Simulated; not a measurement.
# Bi4N12, a composed functional: a self-consistent calculation at fixed positions

Program: an electronic-structure code (development build), plane waves with its own PAW datasets. The cell is a known structure type with other elements put in, at an estimated volume. It was generated, and needn't be a real material.

## Input

Lengths are in Å, energies in eV and positions fractional. Keys for the starting density, mixing and convergence are left out.

```yaml
crystal:
  lattice:
    - [6.040009, 0.0, 0.0]
    - [0.0, 6.040009, 0.0]
    - [0.0, 0.0, 8.979895]
  atoms:
    - { symbol: Bi, position: [0.25, 0.25, 0.2832] }
    - { symbol: Bi, position: [0.75, 0.75, 0.2168] }
    - { symbol: Bi, position: [0.75, 0.75, 0.7168] }
    - { symbol: Bi, position: [0.25, 0.25, 0.7832] }
    - { symbol: "N", position: [0.9751, 0.0249, 0.25] }
    - { symbol: "N", position: [0.4751, 0.9751, 0.25] }
    - { symbol: "N", position: [0.5249, 0.4751, 0.25] }
    - { symbol: "N", position: [0.0249, 0.5249, 0.25] }
    - { symbol: "N", position: [0.0249, 0.9751, 0.75] }
    - { symbol: "N", position: [0.5249, 0.0249, 0.75] }
    - { symbol: "N", position: [0.4751, 0.5249, 0.75] }
    - { symbol: "N", position: [0.9751, 0.4751, 0.75] }
    - { symbol: "N", position: [0.25, 0.25, 0.003] }
    - { symbol: "N", position: [0.75, 0.75, 0.497] }
    - { symbol: "N", position: [0.75, 0.75, 0.997] }
    - { symbol: "N", position: [0.25, 0.25, 0.503] }
kpoints:
  mp_grid: { grid: [3, 3, 2], shift: [0.0, 0.0, 0.5] }
magnetization:
  spin_polarized: false
scf:
  occupations: { method: fermi_dirac }
  lower_state_search: "off"
hamiltonian:
  pseudopotentials: { kind: paw }
  xc: { exchange: r2scan, correlation: pbe }
total_charge: 1
basis:
  ecutwfc: 500
```

## Result

- Free energy: -54203.5412 eV per cell, -3387.7213 eV per atom (its zero depends on the PAW datasets)
- Energy extrapolated to zero smearing: -54203.0234 eV per cell
- Valence electrons: 119
- k-points at the start of the run: 3
- Spin: not polarised

Electrons near each atom are the smooth valence density's integral over a sphere (radii in Å: Bi 1.40, N 1.02). The spheres may overlap, only waves up to 11 Å⁻¹ are summed, and the values aren't ionic charges.

| Atom | Electrons |
|---|---|
| Bi 1 | 13.04 |
| Bi 2 | 13.04 |
| Bi 3 | 13.04 |
| Bi 4 | 13.04 |
| N 5 | 4.49 |
| N 6 | 4.49 |
| N 7 | 4.49 |
| N 8 | 4.49 |
| N 9 | 4.49 |
| N 10 | 4.49 |
| N 11 | 4.49 |
| N 12 | 4.49 |
| N 13 | 4.51 |
| N 14 | 4.51 |
| N 15 | 4.51 |
| N 16 | 4.51 |

Long-wave Fourier components of the smooth valence density, as its integral over the cell times exp(-iG·r), in electrons:

| h k l | d, Å | Re | Im |
|---|---|---|---|
| 0 0 2 | 4.490 | -55.3 | 0.00 |
| 1 1 0 | 4.271 | -56.6 | 0.00 |
| 1 -1 0 | 4.271 | 56.6 | 0.00 |
| 0 1 2 | 3.603 | 14.1 | 0.00 |
| 0 1 -2 | 3.603 | -14.1 | 0.00 |
| 1 0 2 | 3.603 | 14.1 | 0.00 |
| 1 0 -2 | 3.603 | -14.1 | 0.00 |
| 1 1 2 | 3.095 | 15.2 | 0.00 |
| 1 1 -2 | 3.095 | 15.2 | 0.00 |
| 1 -1 2 | 3.095 | -15.2 | 0.00 |
| 1 -1 -2 | 3.095 | -15.2 | 0.00 |
| 0 2 0 | 3.020 | -19.4 | 0.00 |
| 2 0 0 | 3.020 | -19.4 | 0.00 |
| 1 2 1 | 2.587 | -6.91 | 0.00 |

This state isn't known to be the ground state.
